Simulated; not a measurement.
# Th6Ge4, LDA: a self-consistent calculation at fixed positions

Program: an electronic-structure code (development build), plane waves with its own PAW datasets. The cell is a known structure type with other elements put in, at an estimated volume, with no exact symmetry. It was generated, and needn't be a real material.

## Input

Lengths are in Å, energies in eV and positions fractional. Keys for the starting density, mixing and convergence are left out.

```yaml
crystal:
  lattice:
    - [7.98125099, 0.01393951, 0.0511382]
    - [0.01393951, 7.85431915, -0.01437759]
    - [0.02697485, -0.00758436, 4.32769864]
  atoms:
    - { symbol: Th, position: [0.00537, 0.998524, 0.009307] }
    - { symbol: Th, position: [0.519522, 0.464411, 0.993087] }
    - { symbol: Th, position: [0.173367, 0.685564, 0.519163] }
    - { symbol: Th, position: [0.326636, 0.179785, 0.460993] }
    - { symbol: Th, position: [0.803751, 0.288426, 0.522568] }
    - { symbol: Th, position: [0.672828, 0.797802, 0.562764] }
    - { symbol: Ge, position: [0.378397, 0.923452, 0.976832] }
    - { symbol: Ge, position: [0.09822, 0.376446, 0.007119] }
    - { symbol: Ge, position: [0.620148, 0.109271, 0.020742] }
    - { symbol: Ge, position: [0.900566, 0.627939, 0.975248] }
kpoints:
  mp_grid: { grid: [3, 3, 4], shift: [0.5, 0.5, 0.5] }
magnetization:
  spin_polarized: false
scf:
  occupations: { method: fermi_dirac }
  lower_state_search: "off"
hamiltonian:
  pseudopotentials: { kind: paw }
  xc: lda
basis:
  ecutwfc: 420
```

## Result

- Free energy: -94102.3141 eV per cell, -9410.2314 eV per atom (its zero depends on the PAW datasets)
- Energy extrapolated to zero smearing: -94102.1688 eV per cell
- Valence electrons: 128
- k-points at the start of the run: 18
- Spin: not polarised

Electrons near each atom are the smooth valence density's integral over a sphere (radii in Å: Th 1.40, Ge 1.40). The spheres may overlap, only waves up to 11 Å⁻¹ are summed, and the values aren't ionic charges.

| Atom | Electrons |
|---|---|
| Th 1 | 8.65 |
| Th 2 | 8.62 |
| Th 3 | 8.51 |
| Th 4 | 8.61 |
| Th 5 | 8.60 |
| Th 6 | 8.53 |
| Ge 7 | 13.20 |
| Ge 8 | 13.07 |
| Ge 9 | 13.29 |
| Ge 10 | 13.16 |

Long-wave Fourier components of the smooth valence density, as its integral over the cell times exp(-iG·r), in electrons:

| h k l | d, Å | Re | Im |
|---|---|---|---|
| 1 0 0 | 7.981 | 1.04 | 1.47 |
| 0 1 0 | 7.854 | 4.49 | -4.18 |
| 1 1 0 | 5.608 | -17.5 | 2.17 |
| 1 -1 0 | 5.588 | -17.6 | -6.59 |
| 0 0 1 | 4.327 | 33.2 | 4.10 |
| 2 0 0 | 3.990 | 5.22 | -3.04 |
| 0 2 0 | 3.927 | 1.54 | -1.82 |
| 1 0 1 | 3.825 | -0.10 | 0.86 |
| 0 1 -1 | 3.796 | 8.94 | -1.14 |
| 0 1 1 | 3.784 | -3.86 | -4.19 |
| 1 0 -1 | 3.784 | 5.17 | -0.13 |
| 2 1 0 | 3.563 | -15.1 | 3.57 |
| 2 -1 0 | 3.553 | 7.75 | 3.98 |
| 1 2 0 | 3.529 | 8.57 | -5.99 |

This state isn't known to be the ground state.
